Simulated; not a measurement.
# Mn12Th, LDA: a self-consistent calculation at fixed positions

Program: an electronic-structure code (development build), plane waves with its own PAW datasets. The cell is strained, with displaced atoms. It was generated, and needn't be a real material.

## Input

Lengths are in Å, energies in eV and positions fractional. Keys for the starting density, mixing and convergence are left out.

```yaml
crystal:
  lattice:
    - [-0.027492, -0.065785, 4.923966]
    - [4.214145, -4.221594, 2.495789]
    - [4.384961, 4.364918, -2.544331]
  atoms:
    - { symbol: Mn, position: [0.50064, 0.787346, 0.790185] }
    - { symbol: Mn, position: [0.306343, 0.225561, 0.777729] }
    - { symbol: Mn, position: [0.529462, 0.219932, 0.229263] }
    - { symbol: Mn, position: [0.755751, 0.762906, 0.232597] }
    - { symbol: Th, position: [0.990275, 0.002186, 0.992287] }
    - { symbol: Mn, position: [0.465504, 0.008157, 0.501058] }
    - { symbol: Mn, position: [0.491732, 0.484736, 0.003672] }
    - { symbol: Mn, position: [0.987191, 0.99637, 0.500639] }
    - { symbol: Mn, position: [0.001676, 0.5021, 0.999121] }
    - { symbol: Mn, position: [0.990969, 0.373087, 0.370226] }
    - { symbol: Mn, position: [0.344951, 0.643981, 0.353363] }
    - { symbol: Mn, position: [0.002157, 0.633283, 0.635766] }
    - { symbol: Mn, position: [0.652501, 0.356848, 0.653845] }
kpoints:
  mp_grid: { grid: [4, 3, 3], shift: [0.5, 0.0, 0.0] }
magnetization:
  spin_polarized: false
scf:
  occupations: { method: fermi_dirac }
  lower_state_search: "off"
hamiltonian:
  pseudopotentials: { kind: paw }
  xc: lda
basis:
  ecutwfc: 420
```

## Result

- Free energy: -58964.1064 eV per cell, -4535.7005 eV per atom (its zero depends on the PAW datasets)
- Energy extrapolated to zero smearing: -58963.7066 eV per cell
- Valence electrons: 192
- k-points at the start of the run: 18
- Spin: not polarised

Electrons near each atom are the smooth valence density's integral over a sphere (radii in Å: Mn 1.40, Th 1.40). The spheres may overlap, only waves up to 11 Å⁻¹ are summed, and the values aren't ionic charges.

| Atom | Electrons |
|---|---|
| Mn 1 | 14.73 |
| Mn 2 | 14.94 |
| Mn 3 | 14.80 |
| Mn 4 | 14.83 |
| Th 5 | 8.63 |
| Mn 6 | 14.89 |
| Mn 7 | 15.01 |
| Mn 8 | 14.98 |
| Mn 9 | 14.94 |
| Mn 10 | 14.73 |
| Mn 11 | 14.62 |
| Mn 12 | 14.69 |
| Mn 13 | 14.60 |

Long-wave Fourier components of the smooth valence density, as its integral over the cell times exp(-iG·r), in electrons:

| h k l | d, Å | Re | Im |
|---|---|---|---|
| 0 0 1 | 6.152 | -16.3 | 0.61 |
| 0 1 0 | 5.951 | -17.6 | -1.23 |
| 1 1 -1 | 4.312 | -11.7 | 5.06 |
| 0 1 1 | 4.298 | -18.0 | 1.37 |
| 1 0 -1 | 4.291 | -17.4 | 4.99 |
| 0 1 -1 | 4.257 | -23.9 | -2.31 |
| 1 1 0 | 4.252 | -12.4 | 6.06 |
| 1 0 0 | 4.213 | -10.8 | 1.48 |
| 1 1 -2 | 3.084 | -0.87 | -1.31 |
| 1 0 -2 | 3.084 | 6.50 | -2.82 |
| 0 0 2 | 3.076 | -2.09 | 3.91 |
| 1 1 1 | 3.020 | 6.00 | -0.10 |
| 1 2 -1 | 3.019 | 3.24 | -5.11 |
| 1 2 0 | 3.005 | 6.09 | -5.26 |

This state isn't known to be the ground state.
